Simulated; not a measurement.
# SnK2Cl6, PBE: a self-consistent calculation at fixed positions

Program: an electronic-structure code (development build), plane waves with its own PAW datasets. The cell is a known structure type with other elements put in, then strained and with its atoms displaced. It was generated, and needn't be a real material.

## Input

Lengths are in Å, energies in eV and positions fractional. Keys for the starting density, mixing and convergence are left out.

```yaml
crystal:
  lattice:
    - [-0.049514, 5.085508, 5.067204]
    - [5.025162, -0.008023, 5.025713]
    - [5.03772, 5.056575, -0.02058]
  atoms:
    - { symbol: Sn, position: [0.006345, 0.995746, 0.004946] }
    - { symbol: K, position: [0.250911, 0.243676, 0.252902] }
    - { symbol: K, position: [0.75055, 0.745708, 0.754015] }
    - { symbol: Cl, position: [0.752949, 0.244138, 0.24222] }
    - { symbol: Cl, position: [0.24242, 0.766052, 0.241106] }
    - { symbol: Cl, position: [0.240702, 0.75402, 0.767709] }
    - { symbol: Cl, position: [0.758449, 0.239545, 0.7635] }
    - { symbol: Cl, position: [0.245184, 0.246565, 0.763479] }
    - { symbol: Cl, position: [0.762704, 0.75866, 0.243524] }
kpoints:
  mp_grid: { grid: [3, 3, 3], shift: [0.0, 0.0, 0.5] }
magnetization:
  spin_polarized: false
scf:
  occupations: { method: fermi_dirac }
  lower_state_search: "off"
hamiltonian:
  pseudopotentials: { kind: paw }
  xc: pbe
basis:
  ecutwfc: 420
```

## Result

- Free energy: -15589.8528 eV per cell, -1732.2059 eV per atom (its zero depends on the PAW datasets)
- Energy extrapolated to zero smearing: -15589.8528 eV per cell
- Valence electrons: 74
- k-points at the start of the run: 14
- Spin: not polarised

Electrons near each atom are the smooth valence density's integral over a sphere (radii in Å: Sn 1.40, K 1.40, Cl 1.28). The spheres may overlap, only waves up to 11 Å⁻¹ are summed, and the values aren't ionic charges.

| Atom | Electrons |
|---|---|
| Sn 1 | 12.30 |
| K 2 | 7.78 |
| K 3 | 7.77 |
| Cl 4 | 6.22 |
| Cl 5 | 6.24 |
| Cl 6 | 6.23 |
| Cl 7 | 6.21 |
| Cl 8 | 6.21 |
| Cl 9 | 6.23 |

Long-wave Fourier components of the smooth valence density, as its integral over the cell times exp(-iG·r), in electrons:

| h k l | d, Å | Re | Im |
|---|---|---|---|
| 1 0 0 | 5.892 | 13.3 | -0.43 |
| 0 0 1 | 5.847 | 14.2 | -0.41 |
| 0 1 0 | 5.828 | 13.5 | 0.25 |
| 1 1 1 | 5.816 | 13.1 | -0.55 |
| 1 0 1 | 5.075 | 8.23 | -0.87 |
| 1 1 0 | 5.056 | 8.21 | -0.03 |
| 0 1 1 | 5.056 | 8.23 | -0.71 |
| 1 0 -1 | 3.597 | 12.1 | -0.21 |
| 1 -1 0 | 3.595 | 12.0 | -1.39 |
| 2 1 1 | 3.589 | 12.0 | 0.47 |
| 0 1 -1 | 3.575 | 12.0 | 1.47 |
| 1 1 2 | 3.569 | 12.0 | -0.85 |
| 1 2 1 | 3.554 | 11.9 | 0.55 |
| 2 0 1 | 3.071 | 7.20 | -0.91 |

This state isn't known to be the ground state.
